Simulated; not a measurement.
# SmB2, a composed functional: a self-consistent calculation at fixed positions

Program: an electronic-structure code (development build), plane waves with its own PAW datasets. The cell is a known structure type with other elements put in, at an estimated volume. It was generated, and needn't be a real material.

## Input

Lengths are in Å, energies in eV and positions fractional. Keys for the starting density, mixing and convergence are left out.

```yaml
crystal:
  lattice:
    - [3.52616925, 0.0, 0.0]
    - [-1.76308412, 3.05375466, 0.0]
    - [0.0, 0.0, 3.59900442]
  atoms:
    - { symbol: Sm, position: [0.0, 0.0, 0.0] }
    - { symbol: B, position: [0.3333, 0.6667, 0.5] }
    - { symbol: B, position: [0.6666, 0.3333, 0.5] }
kpoints:
  mp_grid: { grid: [6, 6, 5], shift: [0.0, 0.0, 0.5] }
magnetization:
  spin_polarized: false
scf:
  occupations: { method: fermi_dirac }
  lower_state_search: standard
hamiltonian:
  pseudopotentials: { kind: paw }
  xc: { exchange: r2scan, correlation: pbesol }
basis:
  ecutwfc: 500
```

## Result

- Free energy: -8579.3167 eV per cell, -2859.7722 eV per atom (its zero depends on the PAW datasets)
- Energy extrapolated to zero smearing: -8579.2374 eV per cell
- Valence electrons: 22
- k-points at the start of the run: 39
- Spin: not polarised

Electrons near each atom are the smooth valence density's integral over a sphere (radii in Å: Sm 1.40, B 1.15). The spheres may overlap, only waves up to 11 Å⁻¹ are summed, and the values aren't ionic charges.

| Atom | Electrons |
|---|---|
| Sm 1 | 13.87 |
| B 2 | 2.80 |
| B 3 | 2.80 |

Long-wave Fourier components of the smooth valence density, as its integral over the cell times exp(-iG·r), in electrons:

| h k l | d, Å | Re | Im |
|---|---|---|---|
| 0 0 1 | 3.599 | 6.65 | 0.00 |
| 0 1 0 | 3.054 | 7.30 | 0.00 |
| 1 0 0 | 3.054 | 7.30 | 0.00 |
| 1 -1 0 | 3.054 | 7.30 | 0.00 |
| 0 1 1 | 2.329 | 7.24 | 0.00 |
| 0 1 -1 | 2.329 | 7.24 | 0.00 |
| 1 0 1 | 2.329 | 7.24 | 0.00 |
| 1 0 -1 | 2.329 | 7.24 | 0.00 |
| 1 -1 1 | 2.329 | 7.24 | 0.00 |
| 1 -1 -1 | 2.329 | 7.24 | 0.00 |
| 0 0 2 | 1.800 | 4.42 | 0.00 |
| 1 1 0 | 1.763 | 4.31 | 0.00 |
| 1 -2 0 | 1.763 | 4.31 | 0.00 |
| 2 -1 0 | 1.763 | 4.31 | 0.00 |

This state isn't known to be the ground state.
